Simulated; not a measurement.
# Pt4Na, a composed functional: a self-consistent calculation at fixed positions

Program: an electronic-structure code (development build), plane waves with its own PAW datasets. The cell is a crystal's, with a point defect. It was generated, and needn't be a real material.

## Input

Lengths are in Å, energies in eV and positions fractional. Keys for the starting density, mixing and convergence are left out.

```yaml
crystal:
  lattice:
    - [-0.012062, 3.840847, 3.812624]
    - [3.743176, 0.044563, 3.755999]
    - [3.77887, 3.819916, 0.008869]
  atoms:
    - { symbol: Pt, position: [0.707356, 0.596641, 0.551971] }
    - { symbol: Pt, position: [0.131162, 0.585877, 0.685367] }
    - { symbol: Pt, position: [0.602939, 0.620262, 0.186404] }
    - { symbol: Pt, position: [0.587959, 0.119491, 0.67759] }
    - { symbol: Na, position: [0.180697, 0.270841, 0.3158] }
kpoints:
  mp_grid: { grid: [4, 4, 4], shift: [0.0, 0.0, 0.0] }
magnetization:
  spin_polarized: false
scf:
  occupations: { method: gaussian, width: 0.0448 }
  lower_state_search: "off"
hamiltonian:
  pseudopotentials: { kind: paw }
  xc: { exchange: { rpbe: 0.21, b88: 0.79 }, correlation: pbe }
basis:
  ecutwfc: 420
```

## Result

- Free energy: -51717.2484 eV per cell, -10343.4497 eV per atom (its zero depends on the PAW datasets)
- Energy extrapolated to zero smearing: -51717.2449 eV per cell
- Valence electrons: 81
- k-points at the start of the run: 36
- Spin: not polarised

Electrons near each atom are the smooth valence density's integral over a sphere (radii in Å: Pt 1.40, Na 1.40). The spheres may overlap, only waves up to 11 Å⁻¹ are summed, and the values aren't ionic charges.

| Atom | Electrons |
|---|---|
| Pt 1 | 17.20 |
| Pt 2 | 17.00 |
| Pt 3 | 17.21 |
| Pt 4 | 17.00 |
| Na 5 | 8.53 |

Long-wave Fourier components of the smooth valence density, as its integral over the cell times exp(-iG·r), in electrons:

| h k l | d, Å | Re | Im |
|---|---|---|---|
| 1 0 0 | 4.405 | -14.0 | 12.2 |
| 1 1 1 | 4.386 | -24.3 | -6.30 |
| 0 0 1 | 4.373 | -22.5 | 10.1 |
| 0 1 0 | 4.318 | -24.2 | 7.57 |
| 1 0 1 | 3.808 | -0.76 | -1.56 |
| 1 1 0 | 3.779 | -15.0 | -1.97 |
| 0 1 1 | 3.767 | 8.10 | 4.98 |
| 2 1 1 | 2.706 | 6.68 | 8.65 |
| 1 1 2 | 2.686 | 6.48 | -11.6 |
| 1 0 -1 | 2.685 | 0.21 | -6.14 |
| 1 -1 0 | 2.669 | 3.43 | -0.89 |
| 0 1 -1 | 2.659 | 5.31 | -2.60 |
| 1 2 1 | 2.651 | 6.21 | -5.15 |
| 2 1 2 | 2.304 | 4.96 | -20.1 |

This state isn't known to be the ground state.
